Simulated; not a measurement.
# S2SmAl3Gd2GeBO6, r2SCAN: a self-consistent calculation at fixed positions

Program: an electronic-structure code (development build), plane waves with its own PAW datasets. The cell is a stack of two films. It was generated, and needn't be a real material.

## Input

Lengths are in Å, energies in eV and positions fractional. Keys for the starting density, mixing and convergence are left out.

```yaml
crystal:
  lattice:
    - [5.60236, -0.016377, 0.002882]
    - [2.763547, 4.75468, -0.020279]
    - [0.005023, -0.043563, 9.475753]
  atoms:
    - { symbol: S, position: [0.835272, 0.088399, 0.115101] }
    - { symbol: S, position: [0.144693, 0.393725, 0.132652] }
    - { symbol: Sm, position: [0.491498, 0.72752, 0.126129] }
    - { symbol: Al, position: [0.001447, 0.214242, 0.360328] }
    - { symbol: Al, position: [0.995118, 0.744924, 0.378805] }
    - { symbol: Al, position: [0.476736, 0.26611, 0.380044] }
    - { symbol: Gd, position: [0.508796, 0.744293, 0.687723] }
    - { symbol: Ge, position: [0.097247, 0.474727, 0.55451] }
    - { symbol: B, position: [0.761497, 0.113217, 0.767257] }
    - { symbol: O, position: [0.415249, 0.272319, 0.681479] }
    - { symbol: O, position: [0.659825, 0.898253, 0.879659] }
    - { symbol: O, position: [0.949183, 0.788254, 0.652859] }
    - { symbol: O, position: [0.946964, 0.317068, 0.664917] }
    - { symbol: O, position: [0.666652, 0.384073, 0.891642] }
    - { symbol: O, position: [0.155801, 0.894873, 0.859593] }
    - { symbol: Gd, position: [0.100578, 0.461237, 0.877203] }
kpoints:
  mp_grid: { grid: [4, 4, 2], shift: [0.5, 0.0, 0.5] }
magnetization:
  spin_polarized: false
scf:
  occupations: { method: gaussian, width: 0.1271 }
  lower_state_search: standard
hamiltonian:
  pseudopotentials: { kind: paw }
  xc: r2scan
basis:
  ecutwfc: 500
```

## Result

- Free energy: -38236.5814 eV per cell, -2389.7863 eV per atom (its zero depends on the PAW datasets)
- Energy extrapolated to zero smearing: -38236.4985 eV per cell
- Valence electrons: 126
- k-points at the start of the run: 16
- Spin: not polarised

Electrons near each atom are the smooth valence density's integral over a sphere (radii in Å: S 1.32, Sm 1.40, Al 1.40, Gd 1.40, Ge 1.40, B 1.15, O 0.95). The spheres may overlap, only waves up to 11 Å⁻¹ are summed, and the values aren't ionic charges.

| Atom | Electrons |
|---|---|
| S 1 | 5.13 |
| S 2 | 5.40 |
| Sm 3 | 13.49 |
| Al 4 | 2.03 |
| Al 5 | 2.27 |
| Al 6 | 1.97 |
| Gd 7 | 15.77 |
| Ge 8 | 14.44 |
| B 9 | 2.33 |
| O 10 | 5.68 |
| O 11 | 5.61 |
| O 12 | 5.75 |
| O 13 | 5.73 |
| O 14 | 5.59 |
| O 15 | 5.55 |
| Gd 16 | 15.80 |

Long-wave Fourier components of the smooth valence density, as its integral over the cell times exp(-iG·r), in electrons:

| h k l | d, Å | Re | Im |
|---|---|---|---|
| 0 0 1 | 9.476 | 10.2 | 38.1 |
| 1 0 0 | 4.852 | 4.65 | -7.26 |
| 1 1 0 | 4.806 | -17.9 | -5.81 |
| 0 1 0 | 4.763 | -22.4 | 10.8 |
| 0 0 2 | 4.738 | -10.0 | -16.5 |
| 1 0 1 | 4.328 | -5.59 | 8.95 |
| 1 0 -1 | 4.309 | -8.95 | -1.31 |
| 1 1 -1 | 4.293 | 9.64 | 5.13 |
| 1 1 1 | 4.280 | 5.03 | -17.0 |
| 0 1 -1 | 4.271 | 6.66 | 11.5 |
| 0 1 1 | 4.240 | 1.89 | -5.62 |
| 1 0 2 | 3.399 | 12.6 | 7.81 |
| 1 1 -2 | 3.380 | 6.56 | 8.68 |
| 1 0 -2 | 3.380 | 12.8 | -15.2 |

This state isn't known to be the ground state.
